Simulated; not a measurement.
# AlS8W4, revPBE: a self-consistent calculation at fixed positions

Program: an electronic-structure code (development build), plane waves with its own PAW datasets. The cell is a known structure type with other elements put in, then strained and with its atoms displaced. It was generated, and needn't be a real material.

## Input

Lengths are in Å, energies in eV and positions fractional. Keys for the starting density, mixing and convergence are left out.

```yaml
crystal:
  lattice:
    - [-0.094568, 4.958538, 4.991281]
    - [4.909864, -0.014994, 4.911707]
    - [4.923339, 4.892439, -0.028469]
  atoms:
    - { symbol: Al, position: [0.994756, 0.004012, 0.995334] }
    - { symbol: S, position: [0.630899, 0.64906, 0.620419] }
    - { symbol: S, position: [0.093908, 0.633217, 0.640458] }
    - { symbol: S, position: [0.646773, 0.617481, 0.106738] }
    - { symbol: S, position: [0.63628, 0.08532, 0.630886] }
    - { symbol: S, position: [0.141775, 0.125537, 0.139682] }
    - { symbol: S, position: [0.583954, 0.147934, 0.112347] }
    - { symbol: S, position: [0.133539, 0.133942, 0.611923] }
    - { symbol: S, position: [0.129528, 0.591192, 0.128375] }
    - { symbol: W, position: [0.386976, 0.408119, 0.396194] }
    - { symbol: W, position: [0.808126, 0.393908, 0.401157] }
    - { symbol: W, position: [0.408629, 0.377999, 0.818138] }
    - { symbol: W, position: [0.408041, 0.803781, 0.39453] }
kpoints:
  mp_grid: { grid: [3, 3, 3], shift: [0.5, 0.0, 0.0] }
magnetization:
  spin_polarized: false
scf:
  occupations: { method: fermi_dirac }
  lower_state_search: "off"
hamiltonian:
  pseudopotentials: { kind: paw }
  xc: revpbe
basis:
  ecutwfc: 420
```

## Result

- Free energy: -49359.7498 eV per cell, -3796.9038 eV per atom (its zero depends on the PAW datasets)
- Energy extrapolated to zero smearing: -49359.6473 eV per cell
- Valence electrons: 107
- k-points at the start of the run: 14
- Spin: not polarised

Electrons near each atom are the smooth valence density's integral over a sphere (radii in Å: Al 1.40, S 1.32, W 1.40). The spheres may overlap, only waves up to 11 Å⁻¹ are summed, and the values aren't ionic charges.

| Atom | Electrons |
|---|---|
| Al 1 | 2.31 |
| S 2 | 5.62 |
| S 3 | 5.47 |
| S 4 | 5.66 |
| S 5 | 5.49 |
| S 6 | 5.44 |
| S 7 | 5.53 |
| S 8 | 5.47 |
| S 9 | 5.44 |
| W 10 | 12.51 |
| W 11 | 12.58 |
| W 12 | 12.57 |
| W 13 | 12.60 |

Long-wave Fourier components of the smooth valence density, as its integral over the cell times exp(-iG·r), in electrons:

| h k l | d, Å | Re | Im |
|---|---|---|---|
| 1 0 0 | 5.813 | -22.2 | -9.28 |
| 0 0 1 | 5.710 | -20.6 | -9.71 |
| 0 1 0 | 5.690 | -21.4 | -10.5 |
| 1 1 1 | 5.667 | -21.9 | 10.8 |
| 1 1 0 | 4.965 | 7.98 | 0.00 |
| 0 1 1 | 4.963 | 10.8 | 0.02 |
| 1 0 1 | 4.932 | 8.09 | -0.43 |
| 1 0 -1 | 3.548 | 3.83 | -1.05 |
| 1 -1 0 | 3.527 | 4.11 | -0.50 |
| 2 1 1 | 3.517 | 3.61 | -2.50 |
| 0 1 -1 | 3.482 | 2.74 | -3.67 |
| 1 2 1 | 3.472 | 4.32 | 0.82 |
| 1 1 2 | 3.470 | 2.99 | 2.55 |
| 1 -1 -1 | 3.025 | 5.40 | -12.1 |

This state isn't known to be the ground state.
